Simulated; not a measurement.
# S4Cs2Ni3, a composed functional: a self-consistent calculation at fixed positions

Program: an electronic-structure code (development build), plane waves with its own PAW datasets. The cell is a known structure type with other elements put in, then strained and with its atoms displaced. It was generated, and needn't be a real material.

## Input

Lengths are in Å, energies in eV and positions fractional. Keys for the starting density, mixing and convergence are left out.

```yaml
crystal:
  lattice:
    - [3.235173, -0.000373, 5.304676]
    - [2.852641, -6.286679, 0.227303]
    - [2.783681, 0.14072, -5.036353]
  atoms:
    - { symbol: S, position: [0.562828, 0.206132, 0.212398] }
    - { symbol: S, position: [0.224735, 0.214343, 0.566115] }
    - { symbol: S, position: [0.445369, 0.783823, 0.778507] }
    - { symbol: S, position: [0.77353, 0.789291, 0.43874] }
    - { symbol: Cs, position: [0.166775, 0.666544, 0.157191] }
    - { symbol: Cs, position: [0.835602, 0.313602, 0.845026] }
    - { symbol: Ni, position: [0.510606, 0.996759, 0.505186] }
    - { symbol: Ni, position: [0.006207, 0.995103, 0.504729] }
    - { symbol: Ni, position: [0.488868, 0.005097, 0.008124] }
kpoints:
  mp_grid: { grid: [2, 2, 2], shift: [0, 0, 0] }
magnetization:
  spin_polarized: false
scf:
  occupations: { method: fermi_dirac }
hamiltonian:
  pseudopotentials: { kind: paw }
  xc:
    exchange: pbe
    correlation: pbe
    exx: { coeff: 0.429, omega: 0.11 }
basis:
  ecutwfc: 420
```

## Result

The hybrid ran on the mesh above. Its free energy and density were then corrected to a 4×3×4 mesh, by adding the change that a PBE run showed between the two meshes.

- Free energy: -32488.8212 eV per cell, -3609.8690 eV per atom (its zero depends on the PAW datasets)
- Valence electrons: 96
- k-points at the start of the run: 8
- Spin: not polarised

Electrons near each atom are the smooth valence density's integral over a sphere (radii in Å: S 1.32, Cs 1.40, Ni 1.38). The spheres may overlap, only waves up to 11 Å⁻¹ are summed, and the values aren't ionic charges.

| Atom | Electrons |
|---|---|
| S 1 | 5.78 |
| S 2 | 5.54 |
| S 3 | 5.56 |
| S 4 | 5.64 |
| Cs 5 | 6.73 |
| Cs 6 | 6.73 |
| Ni 7 | 18.10 |
| Ni 8 | 17.94 |
| Ni 9 | 18.58 |

Long-wave Fourier components of the smooth valence density, as its integral over the cell times exp(-iG·r), in electrons:

| h k l | d, Å | Re | Im |
|---|---|---|---|
| 0 1 0 | 6.349 | 48.9 | -0.01 |
| 1 0 -1 | 5.153 | -14.2 | -2.17 |
| 1 0 0 | 5.018 | -17.3 | -0.51 |
| 1 1 0 | 4.916 | -17.0 | 0.39 |
| 0 0 1 | 4.739 | -16.1 | 0.32 |
| 0 1 1 | 4.559 | -16.8 | -1.33 |
| 1 1 -1 | 4.064 | -20.7 | -1.91 |
| 1 -1 -1 | 3.941 | -21.4 | -2.93 |
| 1 -1 0 | 3.377 | -18.9 | -0.37 |
| 0 1 -1 | 3.323 | -18.7 | -1.83 |
| 1 2 0 | 3.285 | -18.6 | 0.09 |
| 0 2 0 | 3.175 | 27.6 | -0.18 |
| 0 2 1 | 3.142 | -18.3 | -3.49 |
| 2 1 -1 | 3.016 | -1.91 | 3.57 |

This state isn't known to be the ground state.
